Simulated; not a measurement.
# Ge4N4O2, a composed functional: a self-consistent calculation at fixed positions

Program: an electronic-structure code (development build), plane waves with its own PAW datasets. The cell is strained, with displaced atoms. It was generated, and needn't be a real material.

## Input

Lengths are in Å, energies in eV and positions fractional. Keys for the starting density, mixing and convergence are left out.

```yaml
crystal:
  lattice:
    - [4.600233, 2.715103, -0.018908]
    - [4.797651, -3.035088, -0.148563]
    - [0.091727, -0.115103, -5.195867]
  atoms:
    - { symbol: Ge, position: [0.322114, 0.020249, 0.657591] }
    - { symbol: Ge, position: [0.676071, 0.971716, 0.1434] }
    - { symbol: Ge, position: [0.96689, 0.660189, 0.64774] }
    - { symbol: Ge, position: [0.992175, 0.319709, 0.137133] }
    - { symbol: "N", position: [0.337224, 0.071164, 0.346811] }
    - { symbol: "N", position: [0.651849, 0.941938, 0.834344] }
    - { symbol: "N", position: [0.936613, 0.644935, 0.338846] }
    - { symbol: "N", position: [0.07255, 0.356369, 0.836151] }
    - { symbol: O, position: [0.262644, 0.754706, 0.769161] }
    - { symbol: O, position: [0.753498, 0.251861, 0.259585] }
kpoints:
  mp_grid: { grid: [4, 4, 4], shift: [0.5, 0.5, 0.0] }
magnetization:
  spin_polarized: false
scf:
  occupations: { method: gaussian, width: 0.0175 }
  lower_state_search: "off"
hamiltonian:
  pseudopotentials: { kind: paw }
  xc: { exchange: { pbe: 0.31, rpbe: 0.69 }, correlation: pbe }
basis:
  ecutwfc: 420
```

## Result

- Free energy: -19869.2551 eV per cell, -1986.9255 eV per atom (its zero depends on the PAW datasets)
- Energy extrapolated to zero smearing: -19869.2551 eV per cell
- Valence electrons: 88
- k-points at the start of the run: 32
- Spin: not polarised

Electrons near each atom are the smooth valence density's integral over a sphere (radii in Å: Ge 1.40, N 1.02, O 0.95). The spheres may overlap, only waves up to 11 Å⁻¹ are summed, and the values aren't ionic charges.

| Atom | Electrons |
|---|---|
| Ge 1 | 14.75 |
| Ge 2 | 14.19 |
| Ge 3 | 14.39 |
| Ge 4 | 14.90 |
| N 5 | 5.20 |
| N 6 | 5.26 |
| N 7 | 5.16 |
| N 8 | 5.29 |
| O 9 | 5.71 |
| O 10 | 5.86 |

Long-wave Fourier components of the smooth valence density, as the integral over the cell of the density times exp(-iG·r), in electrons:

| h k l | d, Å | Re | Im |
|---|---|---|---|
| 0 0 1 | 5.190 | 1.38 | 1.29 |
| 0 1 0 | 5.046 | 14.6 | -0.40 |
| 1 0 0 | 4.753 | 15.3 | 2.40 |
| 1 1 0 | 4.689 | -29.7 | -3.26 |
| 0 1 1 | 3.723 | -18.0 | -10.4 |
| 1 0 -1 | 3.538 | -20.4 | 11.5 |
| 1 1 1 | 3.538 | 1.88 | -3.33 |
| 0 1 -1 | 3.522 | 19.5 | -9.98 |
| 1 0 1 | 3.473 | 20.5 | 9.97 |
| 1 1 -1 | 3.423 | 1.17 | 2.54 |
| 1 -1 0 | 2.868 | -24.8 | -0.15 |
| 1 2 0 | 2.826 | -26.1 | -2.65 |
| 2 1 0 | 2.670 | -25.8 | -3.33 |
| 0 0 2 | 2.595 | -22.7 | -20.8 |

This state isn't known to be the ground state.
